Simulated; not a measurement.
# Cr2I6, a composed functional: a self-consistent calculation at fixed positions

Program: an electronic-structure code (development build), plane waves with its own PAW datasets. The cell is a known structure type with other elements put in, at an estimated volume. It was generated, and needn't be a real material.

## Input

Lengths are in Å, energies in eV and positions fractional. Keys for the starting density, mixing and convergence are left out.

```yaml
crystal:
  lattice:
    - [3.564137, 6.173266, 0.0]
    - [-3.564137, 6.173266, 0.0]
    - [0.0, -4.115511, 6.639082]
  atoms:
    - { symbol: Cr, position: [0.182, 0.182, 0.546] }
    - { symbol: Cr, position: [0.818, 0.818, 0.454] }
    - { symbol: I, position: [0.422, 0.0785, 0.2415] }
    - { symbol: I, position: [0.741, 0.422, 0.2415] }
    - { symbol: I, position: [0.0785, 0.741, 0.2415] }
    - { symbol: I, position: [0.578, 0.9215, 0.7585] }
    - { symbol: I, position: [0.259, 0.578, 0.7585] }
    - { symbol: I, position: [0.9215, 0.259, 0.7585] }
kpoints:
  mp_grid: { grid: [2, 2, 2], shift: [0, 0, 0] }
magnetization:
  spin_polarized: false
scf:
  occupations: { method: fermi_dirac }
hamiltonian:
  pseudopotentials: { kind: paw }
  xc:
    exchange: pbe
    correlation: pbe
    exx: [{ coeff: 0.16, omega: 0.946 }, { coeff: 0.129 }]
basis:
  ecutwfc: 420
```

## Result

The hybrid ran on the mesh above. Its free energy and density were then corrected to a 3×3×3 mesh, by adding the change that a PBE run showed between the two meshes.

- Free energy: -51843.4914 eV per cell, -6480.4364 eV per atom (its zero depends on the PAW datasets)
- Valence electrons: 130
- k-points at the start of the run: 4
- Spin: not polarised

Electrons near each atom are the smooth valence density's integral over a sphere (radii in Å: Cr 1.40, I 1.40). The spheres may overlap, only waves up to 11 Å⁻¹ are summed, and the values aren't ionic charges.

| Atom | Electrons |
|---|---|
| Cr 1 | 12.77 |
| Cr 2 | 12.77 |
| I 3 | 15.04 |
| I 4 | 15.04 |
| I 5 | 15.04 |
| I 6 | 15.04 |
| I 7 | 15.04 |
| I 8 | 15.04 |

Long-wave Fourier components of the smooth valence density, as its integral over the cell times exp(-iG·r), in electrons:

| h k l | d, Å | Re | Im |
|---|---|---|---|
| 0 0 1 | 6.639 | -19.4 | 0.00 |
| 1 0 0 | 5.896 | 8.41 | 0.00 |
| 0 1 0 | 5.896 | 8.41 | 0.00 |
| 1 1 -1 | 5.896 | 8.41 | 0.00 |
| 0 1 -1 | 5.247 | -17.2 | 0.00 |
| 1 0 -1 | 5.247 | -17.2 | 0.00 |
| 1 1 0 | 5.247 | -17.2 | 0.00 |
| 1 0 1 | 3.876 | -1.48 | 0.00 |
| 0 1 1 | 3.876 | -1.48 | 0.00 |
| 1 1 -2 | 3.876 | -1.48 | 0.00 |
| 2 1 -1 | 3.564 | -14.1 | 0.00 |
| 1 2 -1 | 3.564 | -14.1 | 0.00 |
| 1 -1 0 | 3.564 | -14.1 | 0.00 |
| 1 0 -2 | 3.347 | 17.9 | 0.00 |

This state isn't known to be the ground state.
